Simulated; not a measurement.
# Ge2Tb2Ti2, r2SCAN: a self-consistent calculation at fixed positions

Program: an electronic-structure code (development build), plane waves with its own PAW datasets. The cell is strained, with displaced atoms. It was generated, and needn't be a real material.

## Input

Lengths are in Å, energies in eV and positions fractional. Keys for the starting density, mixing and convergence are left out.

```yaml
crystal:
  lattice:
    - [4.195341, 6.6e-05, -0.000434]
    - [6.6e-05, 4.196859, -4.1e-05]
    - [-0.00082, -7.7e-05, 7.930731]
  atoms:
    - { symbol: Ge, position: [0.241522, 0.297379, 0.293971] }
    - { symbol: Ge, position: [0.708919, 0.808155, 0.772333] }
    - { symbol: Tb, position: [0.27892, 0.291038, 0.679836] }
    - { symbol: Tb, position: [0.696541, 0.765295, 0.332892] }
    - { symbol: Ti, position: [0.704895, 0.307575, 0.000273] }
    - { symbol: Ti, position: [0.219914, 0.737721, 0.013671] }
kpoints:
  mp_grid: { grid: [4, 4, 3], shift: [0.5, 0.5, 0.5] }
magnetization:
  spin_polarized: true
scf:
  occupations: { method: fermi_dirac }
hamiltonian:
  pseudopotentials: { kind: paw }
  xc: r2scan
basis:
  ecutwfc: 500
```

## Result

- Free energy: -33531.9379 eV per cell, -5588.6563 eV per atom (its zero depends on the PAW datasets)
- Energy extrapolated to zero smearing: -33531.8721 eV per cell
- Valence electrons: 90
- k-points at the start of the run: 24
- Spin: collinear
- Total spin moment of the cell: about -10.7 μB

Electrons near each atom are the smooth valence density's integral over a sphere (radii in Å: Ge 1.40, Tb 1.40, Ti 1.40). The spheres may overlap, only waves up to 11 Å⁻¹ are summed, and the values aren't ionic charges. The spin moments are the program's own, from other spheres that don't overlap.

| Atom | Electrons | Spin moment, μB |
|---|---|---|
| Ge 1 | 13.08 | 0.01 |
| Ge 2 | 13.14 | 0.00 |
| Tb 3 | 16.69 | -6.06 |
| Tb 4 | 16.71 | -6.06 |
| Ti 5 | 10.73 | 0.75 |
| Ti 6 | 10.69 | 0.78 |

Long-wave Fourier components of the smooth valence density, as its integral over the cell times exp(-iG·r), in electrons:

| h k l | d, Å | Re | Im |
|---|---|---|---|
| 0 0 1 | 7.931 | 4.25 | 0.04 |
| 0 1 0 | 4.197 | -5.50 | 0.70 |
| 1 0 0 | 4.195 | -10.5 | -1.14 |
| 0 0 2 | 3.965 | -18.7 | 8.79 |
| 0 1 -1 | 3.709 | -5.23 | 0.81 |
| 0 1 1 | 3.709 | 2.29 | 6.47 |
| 1 0 -1 | 3.709 | 0.72 | 5.43 |
| 1 0 1 | 3.708 | 3.00 | 1.78 |
| 1 1 0 | 2.967 | -26.3 | 6.85 |
| 1 -1 0 | 2.967 | 25.8 | 9.53 |
| 0 1 -2 | 2.882 | 11.5 | -1.91 |
| 0 1 2 | 2.882 | -16.9 | 3.43 |
| 1 0 -2 | 2.882 | 20.5 | 3.02 |
| 1 0 2 | 2.881 | -11.7 | -1.39 |

This state isn't known to be the ground state. An open f shell has many self-consistent states, and a run often ends in a higher one.
